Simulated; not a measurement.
# Sn8O16, PBE +U: a self-consistent calculation at fixed positions

Program: an electronic-structure code (development build), plane waves with its own PAW datasets. The cell is a crystal's, with a point defect. It was generated, and needn't be a real material.

## Input

Lengths are in Å, energies in eV and positions fractional. Keys for the starting density, mixing and convergence are left out.

```yaml
crystal:
  lattice:
    - [4.79343002, 4.79343002, 0.0]
    - [-4.79343002, 4.79343002, 0.0]
    - [0.0, 0.0, 6.32732763]
  atoms:
    - { symbol: Sn, position: [0.0, 0.007155804, 0.009127301] }
    - { symbol: Sn, position: [0.0, 0.007155804, 0.490872699] }
    - { symbol: Sn, position: [0.5, 0.5, 0.0] }
    - { symbol: Sn, position: [0.5, 0.5, 0.5] }
    - { symbol: Sn, position: [0.5, 0.0, 0.25] }
    - { symbol: Sn, position: [0.5, 0.0, 0.75] }
    - { symbol: Sn, position: [0.0, 0.5, 0.25] }
    - { symbol: Sn, position: [0.0, 0.488874213, 0.75] }
    - { symbol: O, position: [0.304, 0.0, 0.0] }
    - { symbol: O, position: [0.304, 0.0, 0.5] }
    - { symbol: O, position: [0.804, 0.5, 0.0] }
    - { symbol: O, position: [0.804, 0.5, 0.5] }
    - { symbol: O, position: [0.696, 0.0, 0.0] }
    - { symbol: O, position: [0.696, 0.0, 0.5] }
    - { symbol: O, position: [0.196, 0.5, 0.0] }
    - { symbol: O, position: [0.196, 0.5, 0.5] }
    - { symbol: O, position: [0.5, 0.696, 0.25] }
    - { symbol: O, position: [0.5, 0.696, 0.75] }
    - { symbol: O, position: [0.0, 0.196, 0.25] }
    - { symbol: O, position: [0.0, 0.196, 0.75] }
    - { symbol: O, position: [0.5, 0.304, 0.25] }
    - { symbol: O, position: [0.5, 0.304, 0.75] }
    - { symbol: O, position: [0.0, 0.804, 0.25] }
    - { symbol: O, position: [0.0, 0.804, 0.75], spin: 1.0 }
kpoints:
  mp_grid: { grid: [3, 3, 3], shift: [0.0, 0.0, 0.0] }
magnetization:
  spin_polarized: true
scf:
  occupations: { method: fermi_dirac, width: 0.0473 }
hamiltonian:
  pseudopotentials: { kind: paw }
  xc: pbe
  hubbard:
    projectors: all-electron-ortho-atomic
    sites: [{ species: O, l: p, u_eff: 5.57 }]
basis:
  ecutwfc: 420
total_charge: 1
```

## Result

- Free energy: -57247.6861 eV per cell, -2385.3203 eV per atom (its zero depends on the PAW datasets)
- Energy extrapolated to zero smearing: -57247.6861 eV per cell
- Valence electrons: 207
- k-points at the start of the run: 8
- Spin: collinear

Electrons near each atom are the smooth valence density's integral over a sphere (radii in Å: Sn 1.40, O 0.95). The spheres may overlap, only waves up to 11 Å⁻¹ are summed, and the values aren't ionic charges. The spin moments are the program's own, from other spheres that don't overlap.

| Atom | Electrons | Spin moment, μB |
|---|---|---|
| Sn 1 | 12.60 | 0.00 |
| Sn 2 | 12.60 | 0.00 |
| Sn 3 | 12.57 | 0.00 |
| Sn 4 | 12.57 | 0.00 |
| Sn 5 | 12.57 | 0.00 |
| Sn 6 | 12.58 | 0.00 |
| Sn 7 | 12.57 | 0.00 |
| Sn 8 | 12.61 | 0.00 |
| O 9 | 5.82 | 0.01 |
| O 10 | 5.82 | 0.01 |
| O 11 | 5.82 | 0.01 |
| O 12 | 5.82 | 0.01 |
| O 13 | 5.82 | 0.01 |
| O 14 | 5.82 | 0.01 |
| O 15 | 5.82 | 0.01 |
| O 16 | 5.82 | 0.01 |
| O 17 | 5.83 | 0.00 |
| O 18 | 5.83 | 0.00 |
| O 19 | 5.89 | 0.00 |
| O 20 | 5.85 | 0.00 |
| O 21 | 5.83 | 0.00 |
| O 22 | 5.83 | 0.00 |
| O 23 | 5.83 | 0.00 |
| O 24 | 5.53 | 0.83 |

Long-wave Fourier components of the smooth valence density, as its integral over the cell times exp(-iG·r), in electrons:

| h k l | d, Å | Re | Im |
|---|---|---|---|
| 0 1 0 | 6.779 | -0.12 | -2.11 |
| 1 0 0 | 6.779 | -0.30 | 0.00 |
| 0 0 1 | 6.327 | 0.00 | -1.61 |
| 1 1 0 | 4.793 | -0.09 | -1.93 |
| 1 -1 0 | 4.793 | -0.09 | 1.93 |
| 0 1 1 | 4.625 | 1.01 | -1.28 |
| 0 1 -1 | 4.625 | -1.01 | 1.28 |
| 1 0 1 | 4.625 | 0.00 | -1.49 |
| 1 0 -1 | 4.625 | 0.00 | 1.49 |
| 1 1 1 | 3.821 | 0.89 | -1.16 |
| 1 1 -1 | 3.821 | -0.89 | 1.16 |
| 1 -1 1 | 3.821 | -0.89 | -1.16 |
| 1 -1 -1 | 3.821 | 0.89 | 1.16 |
| 0 2 0 | 3.389 | 78.4 | -0.58 |

This state isn't known to be the ground state.
